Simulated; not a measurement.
# Ba3V2O8, a composed functional: a self-consistent calculation at fixed positions

Program: an electronic-structure code (development build), plane waves with its own PAW datasets. The cell matches entry 9017482 of the Crystallography Open Database, at 1.000 times its volume per atom.

## Input

Lengths are in Å, energies in eV and positions fractional. Keys for the starting density, mixing and convergence are left out.

```yaml
crystal:
  lattice:
    - [2.89055, 1.66886, 7.0962]
    - [-2.89055, 1.66886, 7.0962]
    - [0.0, -3.33772, 7.0962]
  atoms:
    - { symbol: Ba, position: [0.0, 0.0, 0.0] }
    - { symbol: Ba, position: [0.7948, 0.7948, 0.7948] }
    - { symbol: Ba, position: [0.2052, 0.2052, 0.2052] }
    - { symbol: V, position: [0.5927, 0.5927, 0.5927], spin: 2.0 }
    - { symbol: V, position: [0.4073, 0.4073, 0.4073], spin: 2.0 }
    - { symbol: O, position: [0.6682, 0.6682, 0.6682] }
    - { symbol: O, position: [0.3318, 0.3318, 0.3318] }
    - { symbol: O, position: [0.723, 0.2536, 0.723] }
    - { symbol: O, position: [0.723, 0.723, 0.2536] }
    - { symbol: O, position: [0.2536, 0.723, 0.723] }
    - { symbol: O, position: [0.277, 0.7464, 0.277] }
    - { symbol: O, position: [0.7464, 0.277, 0.277] }
    - { symbol: O, position: [0.277, 0.277, 0.7464] }
kpoints:
  mp_grid: { grid: [4, 4, 4], shift: [0.0, 0.0, 0.0] }
magnetization:
  spin_polarized: true
scf:
  occupations: { method: fermi_dirac }
hamiltonian:
  pseudopotentials: { kind: paw }
  xc:
    exchange: { pbe: { weight: 1.0, kappa: 0.625, mu: 0.1595 } }
    correlation: lyp
basis:
  ecutwfc: 420
```

## Result

- Free energy: -27950.4182 eV per cell, -2150.0322 eV per atom (its zero depends on the PAW datasets)
- Energy extrapolated to zero smearing: -27950.4182 eV per cell
- Valence electrons: 104
- k-points at the start of the run: 13
- Spin: collinear, with every site's spin moment under 0.01 μB

Electrons near each atom are the smooth valence density's integral over a sphere (radii in Å: Ba 1.40, V 1.40, O 0.95). The spheres may overlap, only waves up to 11 Å⁻¹ are summed, and the values aren't ionic charges.

| Atom | Electrons |
|---|---|
| Ba 1 | 7.34 |
| Ba 2 | 7.35 |
| Ba 3 | 7.35 |
| V 4 | 15.89 |
| V 5 | 15.89 |
| O 6 | 5.78 |
| O 7 | 5.78 |
| O 8 | 5.76 |
| O 9 | 5.76 |
| O 10 | 5.76 |
| O 11 | 5.76 |
| O 12 | 5.76 |
| O 13 | 5.76 |

Long-wave Fourier components of the smooth valence density, as its integral over the cell times exp(-iG·r), in electrons:

| h k l | d, Å | Re | Im |
|---|---|---|---|
| 1 1 1 | 7.096 | 0.93 | 0.00 |
| 0 0 1 | 4.874 | -17.1 | 0.00 |
| 0 1 0 | 4.874 | -17.1 | 0.00 |
| 1 0 0 | 4.874 | -17.1 | 0.00 |
| 0 1 1 | 4.530 | 9.66 | 0.00 |
| 1 0 1 | 4.530 | 9.66 | 0.00 |
| 1 1 0 | 4.530 | 9.66 | 0.00 |
| 1 1 2 | 3.647 | -16.9 | 0.00 |
| 1 2 1 | 3.647 | -16.9 | 0.00 |
| 2 1 1 | 3.647 | -16.9 | 0.00 |
| 2 2 2 | 3.548 | -25.7 | 0.00 |
| 1 2 2 | 3.243 | 20.6 | 0.00 |
| 2 1 2 | 3.243 | 20.6 | 0.00 |
| 2 2 1 | 3.243 | 20.6 | 0.00 |

This state isn't known to be the ground state.
